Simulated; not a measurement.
# NiO2H2, revPBE with spin-orbit coupling: a self-consistent calculation at fixed positions

Program: an electronic-structure code (development build), plane waves with its own PAW datasets. The cell matches entry 1548811 of the Crystallography Open Database, at 1.001 times its volume per atom.

## Input

Lengths are in Å, energies in eV and positions fractional. Keys for the starting density, mixing and convergence are left out.

```yaml
crystal:
  lattice:
    - [3.127586, 0.0, 0.0]
    - [-1.563793, 2.708571, 0.0]
    - [0.0, 0.0, 4.607158]
  atoms:
    - { symbol: Ni, position: [0.0, 0.0, 0.0], spin: 2, spin_axis: [1.0, 0.0, 0.0] }
    - { symbol: O, position: [0.3333, 0.6667, 0.2153] }
    - { symbol: O, position: [0.6667, 0.3333, 0.7847] }
    - { symbol: H, position: [0.3333, 0.6667, 0.4537] }
    - { symbol: H, position: [0.6667, 0.3333, 0.5463] }
kpoints:
  mp_grid: { grid: [7, 7, 4], shift: [0.0, 0.0, 0.0] }
magnetization:
  noncollinear: true
  spin_orbit: true
scf:
  occupations: { method: methfessel_paxton, width: 0.0126 }
hamiltonian:
  pseudopotentials: { kind: paw_fr }
  xc: revpbe
basis:
  ecutwfc: 420
```

## Result

- Free energy: -7011.5059 eV per cell, -1402.3012 eV per atom (its zero depends on the PAW datasets)
- Energy extrapolated to zero smearing: -7011.5059 eV per cell
- Valence electrons: 32
- k-points at the start of the run: 99
- Spin: spinor wavefunctions
- Total spin moment of the cell: about (2.0, 0.0, 0.0) μB

Electrons near each atom are the smooth valence density's integral over a sphere (radii in Å: Ni 1.38, O 0.95, H 0.66). The spheres may overlap, only waves up to 11 Å⁻¹ are summed, and the values aren't ionic charges. The spin moments are the program's own, under a smooth weight round each atom that overlaps its neighbours', so an atom can show some of a neighbour's spin and they needn't add up to the total.

| Atom | Electrons | Spin moment (x, y, z), μB |
|---|---|---|
| Ni 1 | 17.76 | 1.59, 0.00, 0.00 |
| O 2 | 5.75 | 0.29, 0.00, 0.00 |
| O 3 | 5.75 | 0.29, 0.00, 0.00 |
| H 4 | 0.78 | 0.11, 0.00, 0.00 |
| H 5 | 0.78 | 0.11, 0.00, 0.00 |

Long-wave Fourier components of the smooth valence density, as its integral over the cell times exp(-iG·r), in electrons:

| h k l | d, Å | Re | Im |
|---|---|---|---|
| 0 0 1 | 4.607 | 16.6 | 0.00 |
| 0 1 0 | 2.709 | 8.23 | 0.00 |
| 1 0 0 | 2.709 | 8.23 | 0.00 |
| 1 -1 0 | 2.709 | 8.23 | 0.00 |
| 0 1 1 | 2.335 | 17.7 | 0.00 |
| 0 1 -1 | 2.335 | 5.00 | 0.00 |
| 1 0 1 | 2.335 | 5.00 | 0.00 |
| 1 0 -1 | 2.335 | 17.7 | 0.00 |
| 1 -1 1 | 2.335 | 17.7 | 0.00 |
| 1 -1 -1 | 2.335 | 5.00 | 0.00 |
| 0 0 2 | 2.304 | 5.64 | 0.00 |
| 0 1 2 | 1.755 | 12.8 | 0.00 |
| 0 1 -2 | 1.755 | 9.89 | 0.00 |
| 1 0 2 | 1.755 | 9.89 | 0.00 |

This state isn't known to be the ground state.
